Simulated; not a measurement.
# K2Er2Ag2Te6, a composed functional: a self-consistent calculation at fixed positions

Program: an electronic-structure code (development build), plane waves with its own PAW datasets. The cell is a known structure type with other elements put in, at an estimated volume. It was generated, and needn't be a real material.

## Input

Lengths are in Å, energies in eV and positions fractional. Keys for the starting density, mixing and convergence are left out.

```yaml
crystal:
  lattice:
    - [4.502435, 0.0, 0.0]
    - [2.251218, -7.4697, 0.0]
    - [0.0, 0.0, -11.39964]
  atoms:
    - { symbol: K, position: [0.75483, 0.49034, 0.75] }
    - { symbol: K, position: [0.24517, 0.50966, 0.25] }
    - { symbol: Er, position: [0.0, 0.0, 0.0] }
    - { symbol: Er, position: [0.0, 0.0, 0.5] }
    - { symbol: Ag, position: [0.46833, 0.06334, 0.75] }
    - { symbol: Ag, position: [0.53167, 0.93666, 0.25] }
    - { symbol: Te, position: [0.36053, 0.27894, 0.94967] }
    - { symbol: Te, position: [0.63947, 0.72106, 0.44967] }
    - { symbol: Te, position: [0.63947, 0.72106, 0.05033] }
    - { symbol: Te, position: [0.36053, 0.27894, 0.55033] }
    - { symbol: Te, position: [0.07954, 0.84092, 0.75] }
    - { symbol: Te, position: [0.92046, 0.15908, 0.25] }
kpoints:
  mp_grid: { grid: [4, 3, 2], shift: [0.5, 0.5, 0.5] }
magnetization:
  spin_polarized: false
scf:
  occupations: { method: gaussian, width: 0.0896 }
  lower_state_search: standard
hamiltonian:
  pseudopotentials: { kind: paw }
  xc: { exchange: r2scan, correlation: pbe }
basis:
  ecutwfc: 500
```

## Result

- Free energy: -84459.6592 eV per cell, -7038.3049 eV per atom (its zero depends on the PAW datasets)
- Energy extrapolated to zero smearing: -84459.5658 eV per cell
- Valence electrons: 196
- k-points at the start of the run: 6
- Spin: not polarised

Electrons near each atom are the smooth valence density's integral over a sphere (radii in Å: K 1.40, Er 1.40, Ag 1.40, Te 1.40). The spheres may overlap, only waves up to 11 Å⁻¹ are summed, and the values aren't ionic charges.

| Atom | Electrons |
|---|---|
| K 1 | 7.83 |
| K 2 | 7.83 |
| Er 3 | 19.83 |
| Er 4 | 19.83 |
| Ag 5 | 18.06 |
| Ag 6 | 18.06 |
| Te 7 | 14.13 |
| Te 8 | 14.13 |
| Te 9 | 14.13 |
| Te 10 | 14.13 |
| Te 11 | 14.18 |
| Te 12 | 14.18 |

Long-wave Fourier components of the smooth valence density, as its integral over the cell times exp(-iG·r), in electrons:

| h k l | d, Å | Re | Im |
|---|---|---|---|
| 0 1 0 | 7.470 | 62.1 | 0.00 |
| 0 1 1 | 6.248 | 7.81 | 0.00 |
| 0 1 -1 | 6.248 | -7.81 | 0.00 |
| 0 0 2 | 5.700 | 6.64 | 0.00 |
| 0 1 2 | 4.531 | -0.87 | 0.00 |
| 0 1 -2 | 4.531 | -0.87 | 0.00 |
| 1 1 0 | 4.311 | -4.78 | 0.00 |
| 1 0 0 | 4.311 | -4.78 | 0.00 |
| 1 1 1 | 4.032 | -15.8 | 0.00 |
| 1 1 -1 | 4.032 | 15.8 | 0.00 |
| 1 0 1 | 4.032 | 15.8 | 0.00 |
| 1 0 -1 | 4.032 | -15.8 | 0.00 |
| 0 2 0 | 3.735 | 13.7 | 0.00 |
| 0 2 1 | 3.549 | -5.64 | 0.00 |

This state isn't known to be the ground state.
